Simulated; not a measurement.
# Tb2Ni2Mg3, r2SCAN: a self-consistent calculation at fixed positions

Program: an electronic-structure code (development build), plane waves with its own PAW datasets. The cell is disordered. It was generated, and needn't be a real material.

## Input

Lengths are in Å, energies in eV and positions fractional. Keys for the starting density, mixing and convergence are left out.

```yaml
crystal:
  lattice:
    - [4.844253, 0.444052, 0.530518]
    - [0.528738, 6.602994, 0.963843]
    - [0.114664, -0.639941, 5.122061]
  atoms:
    - { symbol: Tb, position: [0.109801, 0.050137, 0.396199] }
    - { symbol: Tb, position: [0.313663, 0.279168, 0.865502] }
    - { symbol: Ni, position: [0.951735, 0.929918, 0.917814] }
    - { symbol: Ni, position: [0.784042, 0.465844, 0.717275] }
    - { symbol: Mg, position: [0.628775, 0.422304, 0.260411] }
    - { symbol: Mg, position: [0.486386, 0.791069, 0.966248] }
    - { symbol: Mg, position: [0.673699, 0.789045, 0.444766] }
kpoints:
  mp_grid: { grid: [4, 3, 4], shift: [0.0, 0.5, 0.5] }
magnetization:
  spin_polarized: false
scf:
  occupations: { method: fermi_dirac }
  lower_state_search: standard
hamiltonian:
  pseudopotentials: { kind: paw }
  xc: r2scan
basis:
  ecutwfc: 500
```

## Result

- Free energy: -37369.9055 eV per cell, -5338.5579 eV per atom (its zero depends on the PAW datasets)
- Energy extrapolated to zero smearing: -37369.7219 eV per cell
- Valence electrons: 104
- k-points at the start of the run: 24
- Spin: not polarised

Electrons near each atom are the smooth valence density's integral over a sphere (radii in Å: Tb 1.40, Ni 1.38, Mg 1.40). The spheres may overlap, only waves up to 11 Å⁻¹ are summed, and the values aren't ionic charges.

| Atom | Electrons |
|---|---|
| Tb 1 | 16.85 |
| Tb 2 | 16.80 |
| Ni 3 | 17.38 |
| Ni 4 | 17.48 |
| Mg 5 | 9.00 |
| Mg 6 | 9.15 |
| Mg 7 | 9.08 |

Long-wave Fourier components of the smooth valence density, as its integral over the cell times exp(-iG·r), in electrons:

| h k l | d, Å | Re | Im |
|---|---|---|---|
| 0 1 0 | 6.580 | 8.13 | -4.65 |
| 0 0 1 | 5.127 | 8.58 | 16.5 |
| 1 0 0 | 4.778 | 6.34 | 9.88 |
| 1 1 0 | 4.252 | 5.69 | -21.8 |
| 0 1 1 | 4.046 | 8.53 | -9.72 |
| 0 1 -1 | 4.043 | -1.26 | 12.2 |
| 1 0 1 | 3.717 | -8.12 | -3.03 |
| 1 -1 0 | 3.570 | 38.4 | -18.1 |
| 1 1 1 | 3.454 | -1.75 | 7.58 |
| 1 0 -1 | 3.309 | 1.11 | -12.6 |
| 0 2 0 | 3.290 | 11.8 | 27.2 |
| 1 1 -1 | 3.118 | 5.52 | 28.9 |
| 1 -1 1 | 3.056 | 10.3 | 4.03 |
| 1 2 0 | 2.974 | 12.5 | 11.7 |

This state isn't known to be the ground state.
